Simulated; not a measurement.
# Br4Be2, r2SCAN with spin-orbit coupling: a self-consistent calculation at fixed positions

Program: an electronic-structure code (development build), plane waves with its own PAW datasets. The cell is a known structure type with other elements put in, then strained and with its atoms displaced. It was generated, and needn't be a real material.

## Input

Lengths are in Å, energies in eV and positions fractional. Keys for the starting density, mixing and convergence are left out.

```yaml
crystal:
  lattice:
    - [0.06259, -0.095592, 5.534356]
    - [5.493098, -0.041571, 0.063284]
    - [2.676684, 5.266671, -2.825211]
  atoms:
    - { symbol: Br, position: [0.118083, 0.102899, 0.213754] }
    - { symbol: Br, position: [0.890936, 0.869503, 0.76807] }
    - { symbol: Br, position: [0.38117, 0.327498, 0.775814] }
    - { symbol: Br, position: [0.547471, 0.692104, 0.207398] }
    - { symbol: Be, position: [0.21189, 0.037867, 0.995798] }
    - { symbol: Be, position: [0.699385, 0.006832, 0.017624] }
kpoints:
  mp_grid: { grid: [4, 4, 4], shift: [0.5, 0.0, 0.0] }
magnetization:
  noncollinear: true
  spin_orbit: true
scf:
  occupations: { method: cold, width: 0.1682 }
hamiltonian:
  pseudopotentials: { kind: paw_fr }
  xc: r2scan
basis:
  ecutwfc: 500
```

## Result

- Free energy: -11350.0877 eV per cell, -1891.6813 eV per atom (its zero depends on the PAW datasets)
- Energy extrapolated to zero smearing: -11350.0877 eV per cell
- Valence electrons: 32
- k-points at the start of the run: 32
- Spin: spinor wavefunctions, with every site's spin moment under 0.01 μB

Electrons near each atom are the smooth valence density's integral over a sphere (radii in Å: Br 1.40, Be 1.31). The spheres may overlap, only waves up to 11 Å⁻¹ are summed, and the values aren't ionic charges.

| Atom | Electrons |
|---|---|
| Br 1 | 6.31 |
| Br 2 | 6.13 |
| Br 3 | 6.27 |
| Br 4 | 6.25 |
| Be 5 | 2.71 |
| Be 6 | 2.19 |

Long-wave Fourier components of the smooth valence density, as its integral over the cell times exp(-iG·r), in electrons:

| h k l | d, Å | Re | Im |
|---|---|---|---|
| 0 0 1 | 5.237 | 6.46 | 0.21 |
| 1 0 -1 | 4.961 | 0.93 | -2.01 |
| 0 1 0 | 4.893 | 5.58 | 0.67 |
| 0 1 1 | 4.835 | 4.84 | -1.14 |
| 1 0 0 | 4.823 | -0.94 | -2.14 |
| 1 1 0 | 3.941 | 0.00 | -0.16 |
| 1 -1 -1 | 3.854 | -1.97 | -1.08 |
| 1 1 -1 | 3.203 | 12.4 | 0.53 |
| 1 -1 -2 | 3.124 | -11.7 | 0.18 |
| 1 1 1 | 3.098 | -11.8 | -2.01 |
| 1 -1 0 | 3.084 | 10.7 | 0.60 |
| 1 0 -2 | 2.999 | 0.36 | 0.74 |
| 0 1 -1 | 2.966 | -0.26 | 0.64 |
| 0 1 2 | 2.927 | -0.07 | -1.16 |

This state isn't known to be the ground state.
